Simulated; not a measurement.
# Ba3O8S2, r2SCAN: a self-consistent calculation at fixed positions

Program: an electronic-structure code (development build), plane waves with its own PAW datasets. The cell is a known structure type with other elements put in, at an estimated volume. It was generated, and needn't be a real material.

## Input

Lengths are in Å, energies in eV and positions fractional. Keys for the starting density, mixing and convergence are left out.

```yaml
crystal:
  lattice:
    - [2.055698, -5.275311, 0.0]
    - [2.055698, -2.237119, -4.777469]
    - [5.740877, 5.275311, 0.0]
  atoms:
    - { symbol: Ba, position: [0.416, 0.792, 0.624] }
    - { symbol: Ba, position: [0.584, 0.208, 0.376] }
    - { symbol: O, position: [0.674, 0.663, 0.011] }
    - { symbol: O, position: [0.326, 0.337, 0.989] }
    - { symbol: Ba, position: [0.0, 0.0, 0.0] }
    - { symbol: O, position: [0.027, 0.258, 0.312] }
    - { symbol: O, position: [0.027, 0.715, 0.312] }
    - { symbol: O, position: [0.57, 0.715, 0.312] }
    - { symbol: O, position: [0.973, 0.742, 0.688] }
    - { symbol: O, position: [0.43, 0.285, 0.688] }
    - { symbol: O, position: [0.973, 0.285, 0.688] }
    - { symbol: S, position: [0.824, 0.588, 0.236] }
    - { symbol: S, position: [0.176, 0.412, 0.764] }
kpoints:
  mp_grid: { grid: [4, 4, 3], shift: [0.0, 0.0, 0.0] }
magnetization:
  spin_polarized: false
scf:
  occupations: { method: fermi_dirac, width: 0.0128 }
  lower_state_search: "off"
hamiltonian:
  pseudopotentials: { kind: paw }
  xc: r2scan
basis:
  ecutwfc: 500
```

## Result

- Free energy: -24258.1088 eV per cell, -1866.0084 eV per atom (its zero depends on the PAW datasets)
- Energy extrapolated to zero smearing: -24258.1076 eV per cell
- Valence electrons: 90
- k-points at the start of the run: 17
- Spin: not polarised

Electrons near each atom are the smooth valence density's integral over a sphere (radii in Å: Ba 1.40, O 0.95, S 1.32). The spheres may overlap, only waves up to 11 Å⁻¹ are summed, and the values aren't ionic charges.

| Atom | Electrons |
|---|---|
| Ba 1 | 7.43 |
| Ba 2 | 7.43 |
| O 3 | 5.79 |
| O 4 | 5.79 |
| Ba 5 | 7.33 |
| O 6 | 5.83 |
| O 7 | 5.83 |
| O 8 | 5.83 |
| O 9 | 5.83 |
| O 10 | 5.83 |
| O 11 | 5.83 |
| S 12 | 8.32 |
| S 13 | 8.32 |

Long-wave Fourier components of the smooth valence density, as its integral over the cell times exp(-iG·r), in electrons:

| h k l | d, Å | Re | Im |
|---|---|---|---|
| 0 0 1 | 7.078 | -4.20 | 0.00 |
| 1 0 -1 | 4.777 | -8.18 | 0.00 |
| 0 1 0 | 4.777 | -8.18 | 0.00 |
| 1 1 0 | 4.777 | -8.18 | 0.00 |
| 1 0 0 | 4.451 | 5.45 | 0.00 |
| 1 1 -1 | 4.451 | 5.46 | 0.00 |
| 0 1 1 | 4.451 | 5.46 | 0.00 |
| 0 1 -1 | 3.602 | -7.11 | 0.00 |
| 1 0 -2 | 3.602 | -7.11 | 0.00 |
| 1 1 1 | 3.602 | -7.11 | 0.00 |
| 0 0 2 | 3.539 | -12.3 | 0.00 |
| 1 0 1 | 3.210 | 9.21 | 0.00 |
| 1 1 -2 | 3.210 | 9.20 | 0.00 |
| 0 1 2 | 3.210 | 9.20 | 0.00 |

This state isn't known to be the ground state.
